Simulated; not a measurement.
# Cu2O4Ca4Br4, a composed functional: a self-consistent calculation at fixed positions

Program: an electronic-structure code (development build), plane waves with its own PAW datasets. The cell is strained, with displaced atoms. It was generated, and needn't be a real material.

## Input

Lengths are in Å, energies in eV and positions fractional. Keys for the starting density, mixing and convergence are left out.

```yaml
crystal:
  lattice:
    - [-0.125404, 7.736961, 0.103272]
    - [3.942805, -0.062702, -0.039162]
    - [2.089992, -2.080617, -8.496465]
  atoms:
    - { symbol: Cu, position: [0.003694, 0.98947, 0.010803] }
    - { symbol: Cu, position: [0.485771, 0.034079, 0.983137] }
    - { symbol: O, position: [0.258719, 0.049741, 0.977813] }
    - { symbol: O, position: [0.7519, 0.014534, 0.011055] }
    - { symbol: O, position: [0.02222, 0.495988, 0.007548] }
    - { symbol: O, position: [0.511008, 0.463668, 0.024525] }
    - { symbol: Ca, position: [0.26393, 0.438941, 0.183426] }
    - { symbol: Ca, position: [0.793323, 0.403304, 0.192991] }
    - { symbol: Ca, position: [0.217109, 0.586497, 0.821575] }
    - { symbol: Ca, position: [0.734725, 0.559995, 0.830862] }
    - { symbol: Br, position: [0.915207, 0.17767, 0.6617] }
    - { symbol: Br, position: [0.427701, 0.189634, 0.672519] }
    - { symbol: Br, position: [0.609263, 0.81708, 0.354866] }
    - { symbol: Br, position: [0.057175, 0.828664, 0.337981] }
kpoints:
  mp_grid: { grid: [3, 5, 2], shift: [0.5, 0.0, 0.5] }
magnetization:
  spin_polarized: false
scf:
  occupations: { method: gaussian, width: 0.0207 }
  lower_state_search: "off"
hamiltonian:
  pseudopotentials: { kind: paw }
  xc: { exchange: { b88: 0.17, rpbe: 0.83 }, correlation: pbe }
basis:
  ecutwfc: 420
```

## Result

- Free energy: -33999.3250 eV per cell, -2428.5232 eV per atom (its zero depends on the PAW datasets)
- Energy extrapolated to zero smearing: -33999.3241 eV per cell
- Valence electrons: 130
- k-points at the start of the run: 15
- Spin: not polarised

Electrons near each atom are the smooth valence density's integral over a sphere (radii in Å: Cu 1.40, O 0.95, Ca 1.40, Br 1.40). The spheres may overlap, only waves up to 11 Å⁻¹ are summed, and the values aren't ionic charges.

| Atom | Electrons |
|---|---|
| Cu 1 | 19.03 |
| Cu 2 | 19.56 |
| O 3 | 5.75 |
| O 4 | 5.68 |
| O 5 | 5.73 |
| O 6 | 5.67 |
| Ca 7 | 8.55 |
| Ca 8 | 8.53 |
| Ca 9 | 8.55 |
| Ca 10 | 8.50 |
| Br 11 | 6.15 |
| Br 12 | 6.18 |
| Br 13 | 6.15 |
| Br 14 | 6.19 |

Long-wave Fourier components of the smooth valence density, as its integral over the cell times exp(-iG·r), in electrons:

| h k l | d, Å | Re | Im |
|---|---|---|---|
| 0 0 1 | 8.448 | 61.2 | -0.20 |
| 1 0 0 | 7.494 | 3.06 | -0.33 |
| 1 0 -1 | 6.455 | -1.87 | 0.51 |
| 1 0 1 | 5.023 | 2.76 | -7.88 |
| 0 0 2 | 4.224 | 26.9 | 2.13 |
| 1 0 -2 | 4.144 | -1.99 | 2.81 |
| 0 1 1 | 3.854 | 19.4 | -3.74 |
| 0 1 0 | 3.821 | 14.6 | -6.21 |
| 2 0 -1 | 3.791 | 20.4 | 1.05 |
| 2 0 0 | 3.747 | 14.6 | 1.34 |
| 1 -1 -1 | 3.548 | -3.67 | -3.23 |
| 1 1 0 | 3.447 | -0.72 | 5.38 |
| 1 -1 0 | 3.363 | -0.60 | -5.83 |
| 1 0 2 | 3.343 | -1.06 | -6.02 |

This state isn't known to be the ground state.
